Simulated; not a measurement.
# O2Cl2Fe2, B3LYP: a self-consistent calculation at fixed positions

Program: an electronic-structure code (development build), plane waves with its own PAW datasets. The cell is a known structure type with other elements put in, at an estimated volume. It was generated, and needn't be a real material.

## Input

Lengths are in Å, energies in eV and positions fractional. Keys for the starting density, mixing and convergence are left out.

```yaml
crystal:
  lattice:
    - [3.70707508, 0.0, 0.0]
    - [0.0, 3.29093522, 0.0]
    - [0.0, 0.0, 7.87729059]
  atoms:
    - { symbol: O, position: [0.75, 0.75, 0.9446], spin: 0.0 }
    - { symbol: O, position: [0.25, 0.25, 0.0554], spin: 0.0 }
    - { symbol: Cl, position: [0.25, 0.25, 0.66804], spin: 0.0 }
    - { symbol: Cl, position: [0.75, 0.75, 0.33196], spin: 0.0 }
    - { symbol: Fe, position: [0.25, 0.75, 0.88068], spin: 4.0 }
    - { symbol: Fe, position: [0.75, 0.25, 0.11932], spin: -4.0 }
kpoints:
  mp_grid: { grid: [5, 6, 3], shift: [0, 0, 0] }
magnetization:
  spin_polarized: true
scf:
  occupations: { method: fermi_dirac, width: 0.144 }
hamiltonian:
  pseudopotentials: { kind: paw }
  xc: b3lyp
basis:
  ecutwfc: 420
```

## Result

- Free energy: -12283.8984 eV per cell, -2047.3164 eV per atom (its zero depends on the PAW datasets)
- Energy extrapolated to zero smearing: -12283.8983 eV per cell
- Valence electrons: 58
- k-points at the start of the run: 24
- Spin: collinear
- Total spin moment of the cell: about 0.0 μB

Electrons near each atom are the smooth valence density's integral over a sphere (radii in Å: O 0.95, Cl 1.28, Fe 1.40). The spheres may overlap, only waves up to 11 Å⁻¹ are summed, and the values aren't ionic charges. The spin moments are the program's own, from other spheres that don't overlap.

| Atom | Electrons | Spin moment, μB |
|---|---|---|
| O 1 | 5.79 | 0.06 |
| O 2 | 5.79 | -0.06 |
| Cl 3 | 6.28 | 0.20 |
| Cl 4 | 6.28 | -0.20 |
| Fe 5 | 15.67 | 3.85 |
| Fe 6 | 15.67 | -3.85 |

Long-wave Fourier components of the smooth valence density, as its integral over the cell times exp(-iG·r), in electrons:

| h k l | d, Å | Re | Im |
|---|---|---|---|
| 0 0 1 | 7.877 | 26.4 | 0.00 |
| 0 0 2 | 3.939 | 4.77 | 0.00 |
| 1 0 1 | 3.354 | 19.8 | 0.00 |
| 1 0 -1 | 3.354 | -19.8 | 0.00 |
| 0 1 1 | 3.037 | -12.1 | 0.00 |
| 0 1 -1 | 3.037 | 12.1 | 0.00 |
| 1 0 2 | 2.700 | 10.5 | 0.00 |
| 1 0 -2 | 2.700 | -10.5 | 0.00 |
| 0 0 3 | 2.626 | -3.14 | 0.00 |
| 0 1 2 | 2.525 | -29.6 | 0.00 |
| 0 1 -2 | 2.525 | 29.6 | 0.00 |
| 1 1 0 | 2.461 | 6.98 | 0.00 |
| 1 -1 0 | 2.461 | -6.98 | 0.00 |
| 1 1 1 | 2.349 | 9.14 | 0.00 |

This state isn't known to be the ground state. A hybrid can settle in a wrong state on a partly filled d or f shell, so these values are doubtful.
